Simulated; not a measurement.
# O8Be6Sr2, a composed functional: a self-consistent calculation at fixed positions

Program: an electronic-structure code (development build), plane waves with its own PAW datasets. The cell is strained, with displaced atoms. It was generated, and needn't be a real material.

## Input

Lengths are in Å, energies in eV and positions fractional. Keys for the starting density, mixing and convergence are left out.

```yaml
crystal:
  lattice:
    - [4.533771, -0.11101, -0.147014]
    - [-2.363023, 3.938402, 0.168157]
    - [-0.28564, 0.212351, 8.744299]
  atoms:
    - { symbol: O, position: [0.648404, 0.340538, 0.246675] }
    - { symbol: O, position: [0.346981, 0.660488, 0.756409] }
    - { symbol: Be, position: [0.99864, 0.982088, 0.002639] }
    - { symbol: Be, position: [0.000758, 0.990507, 0.498196] }
    - { symbol: O, position: [0.678201, 0.005377, 0.000985] }
    - { symbol: O, position: [0.322201, 0.327245, 0.502664] }
    - { symbol: O, position: [0.994388, 0.636829, 0.002059] }
    - { symbol: O, position: [0.657814, 0.979046, 0.503334] }
    - { symbol: O, position: [0.339339, 0.323202, 0.987837] }
    - { symbol: O, position: [0.994311, 0.676444, 0.500563] }
    - { symbol: Sr, position: [0.333683, 0.649981, 0.260703] }
    - { symbol: Sr, position: [0.675885, 0.323593, 0.750988] }
    - { symbol: Be, position: [0.327465, 0.66242, 0.573773] }
    - { symbol: Be, position: [0.326767, 0.666333, 0.927937] }
    - { symbol: Be, position: [0.669184, 0.340372, 0.072112] }
    - { symbol: Be, position: [0.64784, 0.327351, 0.440953] }
kpoints:
  mp_grid: { grid: [5, 5, 2], shift: [0.5, 0.0, 0.5] }
magnetization:
  spin_polarized: false
scf:
  occupations: { method: fermi_dirac }
  lower_state_search: "off"
hamiltonian:
  pseudopotentials: { kind: paw }
  xc: { exchange: r2scan, correlation: pbe }
basis:
  ecutwfc: 500
```

## Result

- Free energy: -12244.7191 eV per cell, -765.2949 eV per atom (its zero depends on the PAW datasets)
- Energy extrapolated to zero smearing: -12244.7191 eV per cell
- Valence electrons: 80
- k-points at the start of the run: 25
- Spin: not polarised

Electrons near each atom are the smooth valence density's integral over a sphere (radii in Å: O 0.95, Be 1.31, Sr 1.40). The spheres may overlap, only waves up to 11 Å⁻¹ are summed, and the values aren't ionic charges.

| Atom | Electrons |
|---|---|
| O 1 | 5.86 |
| O 2 | 5.91 |
| Be 3 | 5.00 |
| Be 4 | 5.91 |
| O 5 | 5.95 |
| O 6 | 6.01 |
| O 7 | 6.01 |
| O 8 | 5.99 |
| O 9 | 5.99 |
| O 10 | 6.02 |
| Sr 11 | 8.11 |
| Sr 12 | 8.13 |
| Be 13 | 4.95 |
| Be 14 | 5.08 |
| Be 15 | 5.49 |
| Be 16 | 4.47 |

Long-wave Fourier components of the smooth valence density, as the integral over the cell of the density times exp(-iG·r), in electrons:

| h k l | d, Å | Re | Im |
|---|---|---|---|
| 0 0 1 | 8.723 | -0.16 | 0.70 |
| 0 0 2 | 4.362 | 13.2 | 1.21 |
| 1 -1 0 | 3.989 | -9.94 | 0.56 |
| 0 1 0 | 3.876 | -12.1 | -0.54 |
| 1 0 0 | 3.829 | -11.8 | 0.32 |
| 1 -1 -1 | 3.742 | -0.40 | 0.54 |
| 0 1 1 | 3.605 | -0.57 | -1.12 |
| 1 0 -1 | 3.547 | 0.29 | 0.81 |
| 1 -1 1 | 3.523 | -2.36 | -1.23 |
| 0 1 -1 | 3.483 | -1.12 | -2.42 |
| 1 0 1 | 3.467 | 0.09 | 0.95 |
| 1 -1 -2 | 3.068 | 10.0 | -0.92 |
| 0 1 2 | 2.966 | 9.77 | -0.48 |
| 1 0 -2 | 2.922 | 8.62 | 1.01 |

This state isn't known to be the ground state.
